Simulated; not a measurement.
# K4Ag2As2, a composed functional: a self-consistent calculation at fixed positions

Program: an electronic-structure code (development build), plane waves with its own PAW datasets. The cell matches entry 7209309 of the Crystallography Open Database, at 1.039 times its volume per atom.

## Input

Lengths are in Å, energies in eV and positions fractional. Keys for the starting density, mixing and convergence are left out.

```yaml
crystal:
  lattice:
    - [5.074092, 4.01066, 0.0]
    - [5.074092, -4.01066, 0.0]
    - [0.0, 0.0, -6.097013]
  atoms:
    - { symbol: K, position: [0.6873, 0.9699, 0.753] }
    - { symbol: K, position: [0.3127, 0.0301, 0.253] }
    - { symbol: K, position: [0.9699, 0.6873, 0.247] }
    - { symbol: K, position: [0.0301, 0.3127, 0.747] }
    - { symbol: Ag, position: [0.4982, 0.4982, 0.0] }
    - { symbol: Ag, position: [0.5018, 0.5018, 0.5] }
    - { symbol: As, position: [0.2419, 0.7581, 0.75] }
    - { symbol: As, position: [0.7581, 0.2419, 0.25] }
kpoints:
  mp_grid: { grid: [2, 2, 2], shift: [0, 0, 0] }
magnetization:
  spin_polarized: false
scf:
  occupations: { method: fermi_dirac }
hamiltonian:
  pseudopotentials: { kind: paw }
  xc: { preset: r2scan0, exx: 0.175 }
basis:
  ecutwfc: 500
```

## Result

The hybrid ran on the mesh above. Its free energy and density were then corrected to a 3×3×3 mesh, by adding the change that an r2SCAN run showed between the two meshes.

- Free energy: -31108.7523 eV per cell, -3888.5940 eV per atom (its zero depends on the PAW datasets)
- Valence electrons: 104
- k-points at the start of the run: 6
- Spin: not polarised

Electrons near each atom are the smooth valence density's integral over a sphere (radii in Å: K 1.40, Ag 1.40, As 1.40). The spheres may overlap, only waves up to 11 Å⁻¹ are summed, and the values aren't ionic charges.

| Atom | Electrons |
|---|---|
| K 1 | 7.83 |
| K 2 | 7.83 |
| K 3 | 7.83 |
| K 4 | 7.83 |
| Ag 5 | 18.10 |
| Ag 6 | 18.10 |
| As 7 | 14.05 |
| As 8 | 14.05 |

Long-wave Fourier components of the smooth valence density, as the integral over the cell of the density times exp(-iG·r), in electrons:

| h k l | d, Å | Re | Im |
|---|---|---|---|
| 0 1 0 | 6.293 | -23.9 | 0.00 |
| 1 0 0 | 6.293 | -23.9 | 0.00 |
| 1 1 0 | 5.074 | 43.4 | 0.00 |
| 0 1 1 | 4.379 | -15.2 | -0.08 |
| 0 1 -1 | 4.379 | 15.2 | -0.08 |
| 1 0 1 | 4.379 | 15.2 | -0.08 |
| 1 0 -1 | 4.379 | -15.2 | -0.08 |
| 1 -1 0 | 4.011 | 0.90 | 0.00 |
| 1 1 1 | 3.900 | 0.00 | 1.05 |
| 1 1 -1 | 3.900 | 0.00 | 1.05 |
| 1 -1 1 | 3.351 | -19.3 | 0.00 |
| 1 -1 -1 | 3.351 | 19.3 | 0.00 |
| 0 2 0 | 3.147 | 7.91 | 0.00 |
| 2 0 0 | 3.147 | 7.91 | 0.00 |

This state isn't known to be the ground state.
